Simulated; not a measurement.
# PtSnHfIn5IrYb, revPBE: a self-consistent calculation at fixed positions

Program: an electronic-structure code (development build), plane waves with its own PAW datasets. The cell is a stack of two films. It was generated, and needn't be a real material.

## Input

Lengths are in Å, energies in eV and positions fractional. Keys for the starting density, mixing and convergence are left out.

```yaml
crystal:
  lattice:
    - [4.506594, -0.008903, 0.003922]
    - [-0.008903, 4.578841, 0.011833]
    - [0.009954, 0.030034, 11.563802]
  atoms:
    - { symbol: Pt, position: [0.803604, 0.804533, 0.196284] }
    - { symbol: Sn, position: [0.28866, 0.328132, 0.188976] }
    - { symbol: Hf, position: [0.291094, 0.841125, 0.05287] }
    - { symbol: In, position: [0.339772, 0.920876, 0.38715] }
    - { symbol: Ir, position: [0.842706, 0.409897, 0.727064] }
    - { symbol: In, position: [0.372578, 0.412315, 0.585189] }
    - { symbol: In, position: [0.865468, 0.919785, 0.580372] }
    - { symbol: In, position: [0.353634, 0.391334, 0.844503] }
    - { symbol: In, position: [0.866417, 0.915156, 0.831359] }
    - { symbol: Yb, position: [0.86973, 0.401663, 0.383065] }
kpoints:
  mp_grid: { grid: [4, 4, 2], shift: [0.5, 0.0, 0.0] }
magnetization:
  spin_polarized: false
scf:
  occupations: { method: fermi_dirac }
  lower_state_search: "off"
hamiltonian:
  pseudopotentials: { kind: paw }
  xc: revpbe
basis:
  ecutwfc: 420
```

## Result

- Free energy: -88062.0124 eV per cell, -8806.2012 eV per atom (its zero depends on the PAW datasets)
- Energy extrapolated to zero smearing: -88061.8925 eV per cell
- Valence electrons: 164
- k-points at the start of the run: 16
- Spin: not polarised

Electrons near each atom are the smooth valence density's integral over a sphere (radii in Å: Pt 1.40, Sn 1.40, Hf 1.40, In 1.40, Ir 1.40, Yb 1.40). The spheres may overlap, only waves up to 11 Å⁻¹ are summed, and the values aren't ionic charges.

| Atom | Electrons |
|---|---|
| Pt 1 | 16.91 |
| Sn 2 | 12.37 |
| Hf 3 | 23.87 |
| In 4 | 11.51 |
| Ir 5 | 16.17 |
| In 6 | 11.55 |
| In 7 | 11.53 |
| In 8 | 11.58 |
| In 9 | 11.62 |
| Yb 10 | 22.13 |

Long-wave Fourier components of the smooth valence density, as its integral over the cell times exp(-iG·r), in electrons:

| h k l | d, Å | Re | Im |
|---|---|---|---|
| 0 0 1 | 11.564 | -3.00 | -11.0 |
| 0 0 2 | 5.782 | -11.7 | -3.63 |
| 0 1 0 | 4.579 | -6.44 | 6.33 |
| 1 0 0 | 4.507 | 12.6 | -0.36 |
| 0 1 1 | 4.265 | 29.8 | 14.1 |
| 0 1 -1 | 4.250 | 3.70 | 30.9 |
| 1 0 1 | 4.201 | -21.1 | -23.6 |
| 1 0 -1 | 4.197 | -1.37 | -26.9 |
| 0 0 3 | 3.855 | -6.63 | -20.0 |
| 0 1 2 | 3.599 | 33.4 | 4.65 |
| 0 1 -2 | 3.580 | -0.74 | 24.8 |
| 1 0 2 | 3.557 | -24.3 | -18.3 |
| 1 0 -2 | 3.551 | 0.54 | -34.9 |
| 1 -1 0 | 3.218 | 0.04 | -6.16 |

This state isn't known to be the ground state.
